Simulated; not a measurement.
# CuRh5, r2SCAN: a self-consistent calculation at fixed positions

Program: an electronic-structure code (development build), plane waves with its own PAW datasets. The cell is a known structure type with other elements put in, at an estimated volume. It was generated, and needn't be a real material.

## Input

Lengths are in Å, energies in eV and positions fractional. Keys for the starting density, mixing and convergence are left out.

```yaml
crystal:
  lattice:
    - [4.817678, 0.0, 0.0]
    - [-2.408839, 4.172232, 0.0]
    - [0.0, 0.0, 4.01411]
  atoms:
    - { symbol: Cu, position: [0.0, 0.0, 0.0] }
    - { symbol: Rh, position: [0.5, 0.0, 0.5] }
    - { symbol: Rh, position: [0.5, 0.5, 0.5] }
    - { symbol: Rh, position: [0.0, 0.5, 0.5] }
    - { symbol: Rh, position: [0.3333, 0.6667, 0.0] }
    - { symbol: Rh, position: [0.6666, 0.3333, 0.0] }
kpoints:
  mp_grid: { grid: [4, 4, 5], shift: [0.0, 0.0, 0.5] }
magnetization:
  spin_polarized: false
scf:
  occupations: { method: cold, width: 0.0973 }
  lower_state_search: "off"
hamiltonian:
  pseudopotentials: { kind: paw }
  xc: r2scan
basis:
  ecutwfc: 500
```

## Result

- Free energy: -38702.5712 eV per cell, -6450.4285 eV per atom (its zero depends on the PAW datasets)
- Energy extrapolated to zero smearing: -38702.5753 eV per cell
- Valence electrons: 104
- k-points at the start of the run: 21
- Spin: not polarised

Electrons near each atom are the smooth valence density's integral over a sphere (radii in Å: Cu 1.40, Rh 1.40). The spheres may overlap, only waves up to 11 Å⁻¹ are summed, and the values aren't ionic charges.

| Atom | Electrons |
|---|---|
| Cu 1 | 18.34 |
| Rh 2 | 17.08 |
| Rh 3 | 17.08 |
| Rh 4 | 17.08 |
| Rh 5 | 16.87 |
| Rh 6 | 16.87 |

Long-wave Fourier components of the smooth valence density, as its integral over the cell times exp(-iG·r), in electrons:

| h k l | d, Å | Re | Im |
|---|---|---|---|
| 0 1 0 | 4.172 | -9.97 | 0.00 |
| 1 0 0 | 4.172 | -9.98 | 0.00 |
| 1 -1 0 | 4.172 | -9.98 | 0.00 |
| 0 0 1 | 4.014 | 3.25 | 0.00 |
| 0 1 1 | 2.893 | 14.3 | 0.00 |
| 0 1 -1 | 2.893 | 14.3 | 0.00 |
| 1 0 1 | 2.893 | 14.2 | 0.00 |
| 1 0 -1 | 2.893 | 14.2 | 0.00 |
| 1 -1 1 | 2.893 | 14.2 | 0.00 |
| 1 -1 -1 | 2.893 | 14.2 | 0.00 |
| 1 1 0 | 2.409 | 21.5 | 0.01 |
| 1 -2 0 | 2.409 | 21.5 | 0.01 |
| 2 -1 0 | 2.409 | 21.5 | 0.01 |
| 0 2 0 | 2.086 | 26.0 | 0.00 |

This state isn't known to be the ground state.
